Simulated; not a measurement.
# KF3CoSi6Ho2, r2SCAN: a self-consistent calculation at fixed positions

Program: an electronic-structure code (development build), plane waves with its own PAW datasets. The cell is a stack of two films. It was generated, and needn't be a real material.

## Input

Lengths are in Å, energies in eV and positions fractional. Keys for the starting density, mixing and convergence are left out.

```yaml
crystal:
  lattice:
    - [3.969994, -0.007744, 0.042161]
    - [-0.007744, 4.041309, -0.022958]
    - [0.134985, -0.073502, 12.823945]
  atoms:
    - { symbol: K, position: [0.42089, 0.215997, 0.078537] }
    - { symbol: F, position: [0.907192, 0.192165, 0.228137] }
    - { symbol: F, position: [0.918095, 0.714967, 0.077929] }
    - { symbol: F, position: [0.381019, 0.707253, 0.228704] }
    - { symbol: Co, position: [0.922146, 0.703545, 0.237205] }
    - { symbol: Si, position: [0.775402, 0.073868, 0.588403] }
    - { symbol: Si, position: [0.800817, 0.028548, 0.895325] }
    - { symbol: Si, position: [0.300573, 0.569704, 0.592326] }
    - { symbol: Si, position: [0.301781, 0.54822, 0.893663] }
    - { symbol: Si, position: [0.287101, 0.059515, 0.431492] }
    - { symbol: Si, position: [0.328048, 0.062228, 0.746859] }
    - { symbol: Ho, position: [0.818411, 0.568236, 0.420024] }
    - { symbol: Ho, position: [0.799739, 0.558206, 0.744202] }
kpoints:
  mp_grid: { grid: [5, 5, 2], shift: [0.0, 0.5, 0.5] }
magnetization:
  spin_polarized: false
scf:
  occupations: { method: fermi_dirac }
  lower_state_search: standard
hamiltonian:
  pseudopotentials: { kind: paw }
  xc: r2scan
basis:
  ecutwfc: 500
```

## Result

- Free energy: -35594.0278 eV per cell, -2738.0021 eV per atom (its zero depends on the PAW datasets)
- Energy extrapolated to zero smearing: -35593.6956 eV per cell
- Valence electrons: 113
- k-points at the start of the run: 25
- Spin: not polarised

Electrons near each atom are the smooth valence density's integral over a sphere (radii in Å: K 1.40, F 0.96, Co 1.39, Si 1.40, Ho 1.40). The spheres may overlap, only waves up to 11 Å⁻¹ are summed, and the values aren't ionic charges.

| Atom | Electrons |
|---|---|
| K 1 | 7.92 |
| F 2 | 6.73 |
| F 3 | 6.71 |
| F 4 | 6.76 |
| Co 5 | 16.94 |
| Si 6 | 3.31 |
| Si 7 | 3.17 |
| Si 8 | 3.30 |
| Si 9 | 3.21 |
| Si 10 | 3.24 |
| Si 11 | 3.41 |
| Ho 12 | 19.18 |
| Ho 13 | 19.38 |

Long-wave Fourier components of the smooth valence density, as its integral over the cell times exp(-iG·r), in electrons:

| h k l | d, Å | Re | Im |
|---|---|---|---|
| 0 0 1 | 12.821 | -5.53 | -16.3 |
| 0 0 2 | 6.411 | -26.0 | -1.10 |
| 0 0 3 | 4.274 | -8.04 | -16.4 |
| 0 1 0 | 4.041 | -29.5 | 24.8 |
| 1 0 0 | 3.969 | 22.8 | 32.1 |
| 0 1 -1 | 3.867 | 0.01 | -0.54 |
| 0 1 1 | 3.842 | 22.4 | -7.55 |
| 1 0 1 | 3.815 | -5.79 | -22.8 |
| 1 0 -1 | 3.769 | -2.72 | 1.04 |
| 0 1 -2 | 3.436 | 11.8 | -5.66 |
| 1 0 2 | 3.407 | -21.0 | -8.89 |
| 0 1 2 | 3.401 | 6.87 | -23.0 |
| 1 0 -2 | 3.343 | -4.54 | -14.1 |
| 0 0 4 | 3.205 | 22.9 | 15.2 |

This state isn't known to be the ground state.
